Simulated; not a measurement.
# O8Be6Y2, a composed functional: a self-consistent calculation at fixed positions

Program: an electronic-structure code (development build), plane waves with its own PAW datasets. The cell is a known structure type with other elements put in, then strained and with its atoms displaced. It was generated, and needn't be a real material.

## Input

Lengths are in Å, energies in eV and positions fractional. Keys for the starting density, mixing and convergence are left out.

```yaml
crystal:
  lattice:
    - [4.575899, -0.020185, -0.068115]
    - [-2.30543, 4.012664, 0.015251]
    - [-0.132344, -0.042193, 8.99252]
  atoms:
    - { symbol: O, position: [0.644311, 0.287052, 0.222833] }
    - { symbol: O, position: [0.35523, 0.685446, 0.77377] }
    - { symbol: Be, position: [0.004001, 0.022149, 0.009327] }
    - { symbol: Be, position: [0.015811, 0.998769, 0.497714] }
    - { symbol: O, position: [0.664596, 0.990712, 0.003172] }
    - { symbol: O, position: [0.324397, 0.305384, 0.50001] }
    - { symbol: O, position: [0.984143, 0.68068, 0.000584] }
    - { symbol: O, position: [0.657153, 0.024348, 0.518796] }
    - { symbol: O, position: [0.317414, 0.312426, 0.003576] }
    - { symbol: O, position: [0.04202, 0.645323, 0.505212] }
    - { symbol: "Y", position: [0.320264, 0.662967, 0.233323] }
    - { symbol: "Y", position: [0.66095, 0.307033, 0.737244] }
    - { symbol: Be, position: [0.368361, 0.669896, 0.582043] }
    - { symbol: Be, position: [0.33822, 0.667177, 0.932345] }
    - { symbol: Be, position: [0.6732, 0.327235, 0.068338] }
    - { symbol: Be, position: [0.695689, 0.344675, 0.415956] }
kpoints:
  mp_grid: { grid: [5, 5, 2], shift: [0.5, 0.5, 0.5] }
magnetization:
  spin_polarized: false
scf:
  occupations: { method: gaussian, width: 0.2726 }
  lower_state_search: "off"
hamiltonian:
  pseudopotentials: { kind: paw }
  xc: { exchange: { slater: 0.6, pbe: 0.4 }, correlation: vwn5 }
basis:
  ecutwfc: 420
```

## Result

- Free energy: -12683.9335 eV per cell, -792.7458 eV per atom (its zero depends on the PAW datasets)
- Energy extrapolated to zero smearing: -12683.8418 eV per cell
- Valence electrons: 82
- k-points at the start of the run: 25
- Spin: not polarised

Electrons near each atom are the smooth valence density's integral over a sphere (radii in Å: O 0.95, Be 1.31, Y 1.40). The spheres may overlap, only waves up to 11 Å⁻¹ are summed, and the values aren't ionic charges.

| Atom | Electrons |
|---|---|
| O 1 | 5.82 |
| O 2 | 5.81 |
| Be 3 | 5.88 |
| Be 4 | 4.29 |
| O 5 | 5.92 |
| O 6 | 5.87 |
| O 7 | 5.84 |
| O 8 | 5.84 |
| O 9 | 5.92 |
| O 10 | 5.84 |
| Y 11 | 8.74 |
| Y 12 | 8.75 |
| Be 13 | 4.24 |
| Be 14 | 5.00 |
| Be 15 | 5.41 |
| Be 16 | 3.53 |

Long-wave Fourier components of the smooth valence density, as its integral over the cell times exp(-iG·r), in electrons:

| h k l | d, Å | Re | Im |
|---|---|---|---|
| 0 0 1 | 8.989 | 2.34 | 0.47 |
| 0 0 2 | 4.495 | 11.8 | -5.19 |
| 0 1 0 | 4.002 | -7.88 | -2.27 |
| 1 -1 0 | 3.987 | -14.9 | 0.59 |
| 1 0 0 | 3.956 | -12.6 | -1.71 |
| 1 -1 -1 | 3.673 | 1.90 | 0.81 |
| 0 1 -1 | 3.669 | -0.39 | 1.88 |
| 1 0 -1 | 3.662 | 1.86 | 1.90 |
| 0 1 1 | 3.643 | 0.70 | 3.08 |
| 1 -1 1 | 3.616 | 2.77 | 0.30 |
| 1 0 1 | 3.581 | -2.79 | -0.09 |
| 1 0 -2 | 3.015 | 8.16 | -2.71 |
| 1 -1 -2 | 3.014 | 11.4 | -3.18 |
| 0 1 -2 | 3.003 | 11.2 | -0.33 |

This state isn't known to be the ground state.
